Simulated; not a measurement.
# Si2Ga4S8, r2SCAN: a self-consistent calculation at fixed positions

Program: an electronic-structure code (development build), plane waves with its own PAW datasets. The cell is a known structure type with other elements put in, at an estimated volume. It was generated, and needn't be a real material.

## Input

Lengths are in Å, energies in eV and positions fractional. Keys for the starting density, mixing and convergence are left out.

```yaml
crystal:
  lattice:
    - [0.0, 5.13046, 5.13046]
    - [5.13046, 0.0, 5.13046]
    - [5.13046, 5.13046, 0.0]
  atoms:
    - { symbol: Si, position: [0.0, 0.0, 0.0] }
    - { symbol: Si, position: [0.25, 0.25, 0.25] }
    - { symbol: Ga, position: [0.625, 0.625, 0.625] }
    - { symbol: Ga, position: [0.125, 0.625, 0.625] }
    - { symbol: Ga, position: [0.625, 0.625, 0.125] }
    - { symbol: Ga, position: [0.625, 0.125, 0.625] }
    - { symbol: S, position: [0.384, 0.384, 0.384] }
    - { symbol: S, position: [0.402, 0.866, 0.866] }
    - { symbol: S, position: [0.384, 0.384, 0.848] }
    - { symbol: S, position: [0.866, 0.402, 0.866] }
    - { symbol: S, position: [0.848, 0.384, 0.384] }
    - { symbol: S, position: [0.866, 0.866, 0.866] }
    - { symbol: S, position: [0.384, 0.848, 0.384] }
    - { symbol: S, position: [0.866, 0.866, 0.402] }
kpoints:
  mp_grid: { grid: [3, 3, 3], shift: [0.0, 0.0, 0.0] }
magnetization:
  spin_polarized: false
scf:
  occupations: { method: fermi_dirac, width: 0.0493 }
  lower_state_search: "off"
hamiltonian:
  pseudopotentials: { kind: paw }
  xc: r2scan
basis:
  ecutwfc: 500
```

## Result

- Free energy: -23690.6936 eV per cell, -1692.1924 eV per atom (its zero depends on the PAW datasets)
- Energy extrapolated to zero smearing: -23690.6541 eV per cell
- Valence electrons: 108
- k-points at the start of the run: 4
- Spin: not polarised

Electrons near each atom are the smooth valence density's integral over a sphere (radii in Å: Si 1.40, Ga 1.40, S 1.32). The spheres may overlap, only waves up to 11 Å⁻¹ are summed, and the values aren't ionic charges.

| Atom | Electrons |
|---|---|
| Si 1 | 3.22 |
| Si 2 | 3.22 |
| Ga 3 | 12.06 |
| Ga 4 | 12.06 |
| Ga 5 | 12.06 |
| Ga 6 | 12.06 |
| S 7 | 5.41 |
| S 8 | 5.41 |
| S 9 | 5.41 |
| S 10 | 5.41 |
| S 11 | 5.41 |
| S 12 | 5.41 |
| S 13 | 5.41 |
| S 14 | 5.41 |

Long-wave Fourier components of the smooth valence density, as its integral over the cell times exp(-iG·r), in electrons:

| h k l | d, Å | Re | Im |
|---|---|---|---|
| 0 0 1 | 5.924 | -15.9 | 15.9 |
| 0 1 0 | 5.924 | -15.9 | 15.9 |
| 1 0 0 | 5.924 | -15.9 | 15.9 |
| 1 1 1 | 5.924 | -15.9 | -15.9 |
| 1 2 1 | 3.628 | 3.24 | 0.00 |
| 2 1 1 | 3.628 | 3.24 | 0.00 |
| 0 1 -1 | 3.628 | 3.24 | 0.00 |
| 1 0 -1 | 3.628 | 3.24 | 0.00 |
| 1 1 2 | 3.628 | 3.24 | 0.00 |
| 1 -1 0 | 3.628 | 3.24 | 0.00 |
| 0 1 2 | 3.094 | 13.6 | 13.6 |
| 0 2 1 | 3.094 | 13.6 | 13.6 |
| 1 0 2 | 3.094 | 13.6 | 13.6 |
| 1 1 -1 | 3.094 | 13.6 | -13.6 |

This state isn't known to be the ground state.
